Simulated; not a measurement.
# TiS2Cr, a composed functional: a self-consistent calculation at fixed positions

Program: an electronic-structure code (development build), plane waves with its own PAW datasets. The cell is a known structure type with other elements put in, at an estimated volume. It was generated, and needn't be a real material.

## Input

Lengths are in Å, energies in eV and positions fractional. Keys for the starting density, mixing and convergence are left out.

```yaml
crystal:
  lattice:
    - [3.43034778, 0.0, 0.0]
    - [-1.71517389, 2.97077478, 0.0]
    - [-1.71517389, 0.99025826, 6.30612333]
  atoms:
    - { symbol: Ti, position: [0.5, 0.5, 0.5], spin: 1.0 }
    - { symbol: S, position: [0.263, 0.737, 0.789] }
    - { symbol: S, position: [0.737, 0.263, 0.211] }
    - { symbol: Cr, position: [0.0, 0.0, 0.0], spin: 3.0 }
kpoints:
  mp_grid: { grid: [6, 6, 3], shift: [0, 0, 0] }
magnetization:
  spin_polarized: true
scf:
  occupations: { method: fermi_dirac, width: 0.0163 }
hamiltonian:
  pseudopotentials: { kind: paw }
  xc:
    exchange: pbe
    correlation: pbe
    exx: { coeff: 0.217, omega: 0.217 }
basis:
  ecutwfc: 420
```

## Result

- Free energy: -7684.2677 eV per cell, -1921.0669 eV per atom (its zero depends on the PAW datasets)
- Energy extrapolated to zero smearing: -7684.2677 eV per cell
- Valence electrons: 38
- k-points at the start of the run: 34
- Spin: collinear
- Total spin moment of the cell: about 5.8 μB

Electrons near each atom are the smooth valence density's integral over a sphere (radii in Å: Ti 1.40, S 1.32, Cr 1.40). The spheres may overlap, only waves up to 11 Å⁻¹ are summed, and the values aren't ionic charges. The spin moments are the program's own, from other spheres that don't overlap.

| Atom | Electrons | Spin moment, μB |
|---|---|---|
| Ti 1 | 10.68 | 1.58 |
| S 2 | 5.61 | 0.01 |
| S 3 | 5.61 | 0.01 |
| Cr 4 | 13.54 | 3.25 |

Long-wave Fourier components of the smooth valence density, as its integral over the cell times exp(-iG·r), in electrons:

| h k l | d, Å | Re | Im |
|---|---|---|---|
| 0 0 1 | 6.306 | 4.56 | 0.00 |
| 0 0 2 | 3.153 | 12.1 | 0.00 |
| 0 1 0 | 2.935 | 1.64 | 0.00 |
| 1 0 0 | 2.935 | 1.67 | 0.00 |
| 1 -1 -1 | 2.935 | 1.67 | 0.00 |
| 0 1 1 | 2.834 | 11.4 | 0.00 |
| 1 0 -1 | 2.834 | 11.3 | 0.00 |
| 1 -1 0 | 2.834 | 11.3 | 0.00 |
| 0 1 -1 | 2.516 | 17.9 | 0.00 |
| 1 0 1 | 2.516 | 18.1 | 0.00 |
| 1 -1 -2 | 2.516 | 18.1 | 0.00 |
| 0 1 2 | 2.337 | 0.69 | 0.00 |
| 1 0 -2 | 2.337 | 0.79 | 0.00 |
| 1 -1 1 | 2.337 | 0.80 | 0.00 |

This state isn't known to be the ground state.
